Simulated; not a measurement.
# Mn4Pr4, a composed functional: a self-consistent calculation at fixed positions

Program: an electronic-structure code (development build), plane waves with its own PAW datasets. The cell is a known structure type with other elements put in, at an estimated volume. It was generated, and needn't be a real material.

## Input

Lengths are in Å, energies in eV and positions fractional. Keys for the starting density, mixing and convergence are left out.

```yaml
crystal:
  lattice:
    - [6.770946, 0.0, 0.0]
    - [0.0, 6.018746, 0.0]
    - [0.0, 0.0, 3.631428]
  atoms:
    - { symbol: Mn, position: [0.2, 0.005, 0.25] }
    - { symbol: Mn, position: [0.8, 0.995, 0.75] }
    - { symbol: Mn, position: [0.7, 0.495, 0.75] }
    - { symbol: Mn, position: [0.3, 0.505, 0.25] }
    - { symbol: Pr, position: [0.57, 0.19, 0.25] }
    - { symbol: Pr, position: [0.43, 0.81, 0.75] }
    - { symbol: Pr, position: [0.07, 0.31, 0.75] }
    - { symbol: Pr, position: [0.93, 0.69, 0.25] }
kpoints:
  mp_grid: { grid: [3, 3, 5], shift: [0.0, 0.0, 0.0] }
magnetization:
  spin_polarized: false
scf:
  occupations: { method: fermi_dirac }
  lower_state_search: "off"
hamiltonian:
  pseudopotentials: { kind: paw }
  xc: { exchange: { b88: 0.25, rpbe: 0.75 }, correlation: pbe }
basis:
  ecutwfc: 420
```

## Result

- Free energy: -43404.4315 eV per cell, -5425.5539 eV per atom (its zero depends on the PAW datasets)
- Energy extrapolated to zero smearing: -43404.0009 eV per cell
- Valence electrons: 112
- k-points at the start of the run: 12
- Spin: not polarised

Electrons near each atom are the smooth valence density's integral over a sphere (radii in Å: Mn 1.40, Pr 1.40). The spheres may overlap, only waves up to 11 Å⁻¹ are summed, and the values aren't ionic charges.

| Atom | Electrons |
|---|---|
| Mn 1 | 14.77 |
| Mn 2 | 14.77 |
| Mn 3 | 14.77 |
| Mn 4 | 14.77 |
| Pr 5 | 10.90 |
| Pr 6 | 10.90 |
| Pr 7 | 10.90 |
| Pr 8 | 10.90 |

Long-wave Fourier components of the smooth valence density, as its integral over the cell times exp(-iG·r), in electrons:

| h k l | d, Å | Re | Im |
|---|---|---|---|
| 1 1 0 | 4.498 | 3.98 | 0.00 |
| 1 -1 0 | 4.498 | 3.98 | 0.00 |
| 2 0 0 | 3.385 | -19.6 | 0.00 |
| 1 0 1 | 3.200 | -30.9 | 0.00 |
| 1 0 -1 | 3.200 | 30.9 | 0.00 |
| 0 2 0 | 3.009 | 25.5 | 0.00 |
| 2 1 0 | 2.951 | -16.4 | 0.00 |
| 2 -1 0 | 2.951 | 16.4 | 0.00 |
| 1 1 1 | 2.826 | 16.8 | 0.00 |
| 1 1 -1 | 2.826 | -16.8 | 0.00 |
| 1 -1 1 | 2.826 | -16.8 | 0.00 |
| 1 -1 -1 | 2.826 | 16.8 | 0.00 |
| 1 2 0 | 2.750 | 3.32 | 0.00 |
| 1 -2 0 | 2.750 | -3.32 | 0.00 |

This state isn't known to be the ground state.
